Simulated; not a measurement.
# TlBa2ZnO6F, PBE: a self-consistent calculation at fixed positions

Program: an electronic-structure code (development build), plane waves with its own PAW datasets. The cell is a crystal's, with a point defect. It was generated, and needn't be a real material.

## Input

Lengths are in Å, energies in eV and positions fractional. Keys for the starting density, mixing and convergence are left out.

```yaml
crystal:
  lattice:
    - [0.079235, 4.294529, 4.261319]
    - [4.257773, 0.039625, 4.300929]
    - [4.279145, 4.35551, 0.018254]
  atoms:
    - { symbol: Tl, position: [0.986259, 0.012262, 0.002231] }
    - { symbol: Ba, position: [0.257978, 0.248972, 0.256199] }
    - { symbol: Ba, position: [0.754977, 0.722034, 0.790201] }
    - { symbol: Zn, position: [0.485181, 0.508297, 0.500176] }
    - { symbol: O, position: [0.798036, 0.211141, 0.216528] }
    - { symbol: O, position: [0.259352, 0.738872, 0.229351] }
    - { symbol: O, position: [0.209223, 0.763483, 0.776124] }
    - { symbol: O, position: [0.766119, 0.225863, 0.772198] }
    - { symbol: O, position: [0.226066, 0.221474, 0.775742] }
    - { symbol: O, position: [0.80059, 0.755745, 0.22549] }
    - { symbol: F, position: [0.551941, 0.2283, 0.423144] }
kpoints:
  mp_grid: { grid: [4, 4, 4], shift: [0.5, 0.5, 0.0] }
magnetization:
  spin_polarized: false
scf:
  occupations: { method: fermi_dirac, width: 0.0528 }
  lower_state_search: "off"
hamiltonian:
  pseudopotentials: { kind: paw }
  xc: pbe
total_charge: 1
basis:
  ecutwfc: 420
```

## Result

- Free energy: -30872.6056 eV per cell, -2806.6005 eV per atom (its zero depends on the PAW datasets)
- Energy extrapolated to zero smearing: -30872.5764 eV per cell
- Valence electrons: 87
- k-points at the start of the run: 32
- Spin: not polarised

Electrons near each atom are the smooth valence density's integral over a sphere (radii in Å: Tl 1.40, Ba 1.40, Zn 1.40, O 0.95, F 0.96). The spheres may overlap, only waves up to 11 Å⁻¹ are summed, and the values aren't ionic charges.

| Atom | Electrons |
|---|---|
| Tl 1 | 12.79 |
| Ba 2 | 7.36 |
| Ba 3 | 7.31 |
| Zn 4 | 11.45 |
| O 5 | 6.01 |
| O 6 | 5.52 |
| O 7 | 5.52 |
| O 8 | 5.57 |
| O 9 | 5.61 |
| O 10 | 5.59 |
| F 11 | 6.95 |

Long-wave Fourier components of the smooth valence density, as its integral over the cell times exp(-iG·r), in electrons:

| h k l | d, Å | Re | Im |
|---|---|---|---|
| 1 1 1 | 4.982 | 5.34 | -6.15 |
| 0 0 1 | 4.952 | 0.70 | -3.00 |
| 0 1 0 | 4.920 | 2.74 | -5.99 |
| 1 0 0 | 4.859 | -0.64 | 1.36 |
| 1 0 1 | 4.304 | 23.9 | 4.57 |
| 1 1 0 | 4.272 | 19.5 | 6.83 |
| 0 1 1 | 4.228 | 15.2 | 5.00 |
| 1 1 2 | 3.052 | 10.0 | 1.06 |
| 0 1 -1 | 3.040 | 14.9 | 4.51 |
| 1 2 1 | 3.026 | 9.01 | -3.48 |
| 2 1 1 | 3.024 | 13.6 | 7.76 |
| 1 0 -1 | 2.985 | 18.1 | -1.17 |
| 1 -1 0 | 2.981 | 11.2 | -2.14 |
| 1 0 2 | 2.607 | -7.69 | -2.72 |

This state isn't known to be the ground state.
